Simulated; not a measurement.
# N4ClBi2Dy, PBE: a self-consistent calculation at fixed positions

Program: an electronic-structure code (development build), plane waves with its own PAW datasets. The cell is disordered. It was generated, and needn't be a real material.

## Input

Lengths are in Å, energies in eV and positions fractional. Keys for the starting density, mixing and convergence are left out.

```yaml
crystal:
  lattice:
    - [5.988161, 0.816568, 0.675582]
    - [0.400054, 5.321616, 0.223368]
    - [0.546716, 1.223883, 4.835077]
  atoms:
    - { symbol: "N", position: [0.28408, 0.028828, 0.842018] }
    - { symbol: "N", position: [0.423729, 0.054925, 0.150941] }
    - { symbol: "N", position: [0.981318, 0.089463, 0.407083] }
    - { symbol: "N", position: [0.667719, 0.846149, 0.534478] }
    - { symbol: Cl, position: [0.612975, 0.3881, 0.437435] }
    - { symbol: Bi, position: [0.13313, 0.447633, 0.522618] }
    - { symbol: Bi, position: [0.437732, 0.541446, 0.934953] }
    - { symbol: Dy, position: [0.877107, 0.806677, 0.986485] }
kpoints:
  mp_grid: { grid: [3, 4, 4], shift: [0.5, 0.5, 0.0] }
magnetization:
  spin_polarized: false
scf:
  occupations: { method: fermi_dirac }
  lower_state_search: "off"
hamiltonian:
  pseudopotentials: { kind: paw }
  xc: pbe
basis:
  ecutwfc: 420
```

## Result

- Free energy: -37999.1798 eV per cell, -4749.8975 eV per atom (its zero depends on the PAW datasets)
- Energy extrapolated to zero smearing: -37998.7430 eV per cell
- Valence electrons: 77
- k-points at the start of the run: 24
- Spin: not polarised

Electrons near each atom are the smooth valence density's integral over a sphere (radii in Å: N 1.02, Cl 1.28, Bi 1.40, Dy 1.40). The spheres may overlap, only waves up to 11 Å⁻¹ are summed, and the values aren't ionic charges.

| Atom | Electrons |
|---|---|
| N 1 | 4.38 |
| N 2 | 4.31 |
| N 3 | 4.28 |
| N 4 | 4.32 |
| Cl 5 | 6.21 |
| Bi 6 | 12.73 |
| Bi 7 | 12.73 |
| Dy 8 | 17.74 |

Long-wave Fourier components of the smooth valence density, as its integral over the cell times exp(-iG·r), in electrons:

| h k l | d, Å | Re | Im |
|---|---|---|---|
| 1 0 0 | 5.825 | 2.07 | -0.11 |
| 0 1 0 | 5.051 | -5.77 | 10.2 |
| 0 0 1 | 4.704 | 7.27 | 3.96 |
| 1 1 0 | 4.138 | -6.14 | 14.5 |
| 1 0 1 | 4.076 | -1.01 | 3.51 |
| 0 1 1 | 3.980 | 2.91 | 15.1 |
| 1 1 1 | 3.839 | 4.26 | 8.11 |
| 1 -1 0 | 3.559 | 19.0 | 3.05 |
| 1 0 -1 | 3.350 | -7.79 | 4.81 |
| 0 1 -1 | 3.077 | 11.2 | 20.1 |
| 1 -1 -1 | 2.919 | 16.7 | -15.8 |
| 2 0 0 | 2.912 | 5.91 | 8.63 |
| 1 -1 1 | 2.764 | 11.7 | -8.83 |
| 2 1 1 | 2.757 | -15.7 | -10.4 |

This state isn't known to be the ground state.
